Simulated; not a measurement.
# C2NH3, PBE: a self-consistent calculation at fixed positions

Program: an electronic-structure code (development build), plane waves with its own PAW datasets. The system is an isolated atom, molecule or cluster in a periodic box.

## Input

Lengths are in Å, energies in eV and positions fractional. Keys for the starting density, mixing and convergence are left out.

```yaml
crystal:
  lattice:
    - [13.399741, 0.0, 0.0]
    - [0.0, 12.073342, 0.0]
    - [0.0, 0.0, 13.25819]
  atoms:
    - { symbol: C, position: [0.444013666, 0.461204147, 0.529724632] }
    - { symbol: C, position: [0.543056151, 0.500126668, 0.492383014] }
    - { symbol: "N", position: [0.620471823, 0.540739457, 0.45187813] }
    - { symbol: H, position: [0.44892858, 0.42122382, 0.616419772] }
    - { symbol: H, position: [0.379528177, 0.474183307, 0.482263247] }
    - { symbol: H, position: [0.619102985, 0.57877618, 0.383580228] }
kpoints:
  mp_grid: { grid: [1, 1, 1], shift: [0.0, 0.0, 0.0] }
magnetization:
  spin_polarized: false
scf:
  occupations: { method: fixed }
  lower_state_search: "off"
hamiltonian:
  pseudopotentials: { kind: paw }
  xc: pbe
basis:
  ecutwfc: 420
```

## Result

- Free energy: -930.2885 eV per cell, -155.0481 eV per atom (its zero depends on the PAW datasets)
- Valence electrons: 16
- k-points at the start of the run: 1
- Spin: not polarised

Electrons near each atom are the smooth valence density's integral over a sphere (radii in Å: C 1.06, N 1.02, H 0.66). The spheres may overlap, only waves up to 11 Å⁻¹ are summed, and the values aren't ionic charges.

| Atom | Electrons |
|---|---|
| C 1 | 4.16 |
| C 2 | 4.35 |
| N 3 | 5.38 |
| H 4 | 0.68 |
| H 5 | 0.84 |
| H 6 | 0.90 |

Long-wave Fourier components of the smooth valence density, as its integral over the cell times exp(-iG·r), in electrons:

| h k l | d, Å | Re | Im |
|---|---|---|---|
| 1 0 0 | 13.400 | -13.3 | 2.73 |
| 0 0 1 | 13.258 | -14.9 | -0.93 |
| 0 1 0 | 12.073 | -14.9 | 0.09 |
| 1 0 1 | 9.425 | 14.1 | -2.07 |
| 1 0 -1 | 9.425 | 10.5 | -2.92 |
| 1 1 0 | 8.970 | 10.7 | -2.34 |
| 1 -1 0 | 8.970 | 14.0 | -2.80 |
| 0 1 1 | 8.927 | 14.9 | 0.82 |
| 0 1 -1 | 8.927 | 12.9 | -0.98 |
| 1 1 1 | 7.429 | -12.5 | 1.98 |
| 1 1 -1 | 7.429 | -7.63 | 2.31 |
| 1 -1 1 | 7.429 | -13.9 | 1.87 |
| 1 -1 -1 | 7.429 | -12.2 | 3.24 |
| 2 0 0 | 6.700 | 6.85 | -3.41 |

This state isn't known to be the ground state.
